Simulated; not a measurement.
# GaMn3C, PBE0: a self-consistent calculation at fixed positions

Program: an electronic-structure code (development build), plane waves with its own PAW datasets. The cell matches entry 1008110 of the Crystallography Open Database, at 1.035 times its volume per atom.

## Input

Lengths are in Å, energies in eV and positions fractional. Keys for the starting density, mixing and convergence are left out.

```yaml
crystal:
  lattice:
    - [3.94148411, 0.0, 0.0]
    - [0.0, 3.94148411, 0.0]
    - [0.0, 0.0, 3.94148411]
  atoms:
    - { symbol: Ga, position: [0.0, 0.0, 0.0], spin: 0.0 }
    - { symbol: Mn, position: [0.0, 0.5, 0.5], spin: 4.5 }
    - { symbol: Mn, position: [0.5, 0.0, 0.5], spin: 4.5 }
    - { symbol: Mn, position: [0.5, 0.5, 0.0], spin: 4.5 }
    - { symbol: C, position: [0.5, 0.5, 0.5], spin: 0.0 }
kpoints:
  mp_grid: { grid: [5, 5, 5], shift: [0, 0, 0] }
magnetization:
  spin_polarized: true
scf:
  occupations: { method: fermi_dirac }
hamiltonian:
  pseudopotentials: { kind: paw }
  xc: pbe0
basis:
  ecutwfc: 420
```

## Result

- Free energy: -15728.8549 eV per cell, -3145.7710 eV per atom (its zero depends on the PAW datasets)
- Energy extrapolated to zero smearing: -15728.8477 eV per cell
- Valence electrons: 62
- k-points at the start of the run: 10
- Spin: collinear
- Total spin moment of the cell: about 10.2 μB

Electrons near each atom are the smooth valence density's integral over a sphere (radii in Å: Ga 1.40, Mn 1.40, C 1.06). The spheres may overlap, only waves up to 11 Å⁻¹ are summed, and the values aren't ionic charges. The spin moments are the program's own, from other spheres that don't overlap.

| Atom | Electrons | Spin moment, μB |
|---|---|---|
| Ga 1 | 12.12 | -0.29 |
| Mn 2 | 14.83 | 3.19 |
| Mn 3 | 14.83 | 3.19 |
| Mn 4 | 14.83 | 3.19 |
| C 5 | 4.24 | -0.25 |

Long-wave Fourier components of the smooth valence density, as its integral over the cell times exp(-iG·r), in electrons:

| h k l | d, Å | Re | Im |
|---|---|---|---|
| 0 0 1 | 3.942 | -4.58 | 0.00 |
| 0 1 0 | 3.942 | -4.58 | 0.00 |
| 1 0 0 | 3.942 | -4.58 | 0.00 |
| 0 1 1 | 2.787 | 1.05 | 0.00 |
| 0 1 -1 | 2.787 | 1.05 | 0.00 |
| 1 0 1 | 2.787 | 1.05 | 0.00 |
| 1 0 -1 | 2.787 | 1.05 | 0.00 |
| 1 1 0 | 2.787 | 1.05 | 0.00 |
| 1 -1 0 | 2.787 | 1.05 | 0.00 |
| 1 1 1 | 2.276 | 31.4 | 0.00 |
| 1 1 -1 | 2.276 | 31.4 | 0.00 |
| 1 -1 1 | 2.276 | 31.4 | 0.00 |
| 1 -1 -1 | 2.276 | 31.4 | 0.00 |
| 0 0 2 | 1.971 | 30.2 | 0.00 |

This state isn't known to be the ground state.
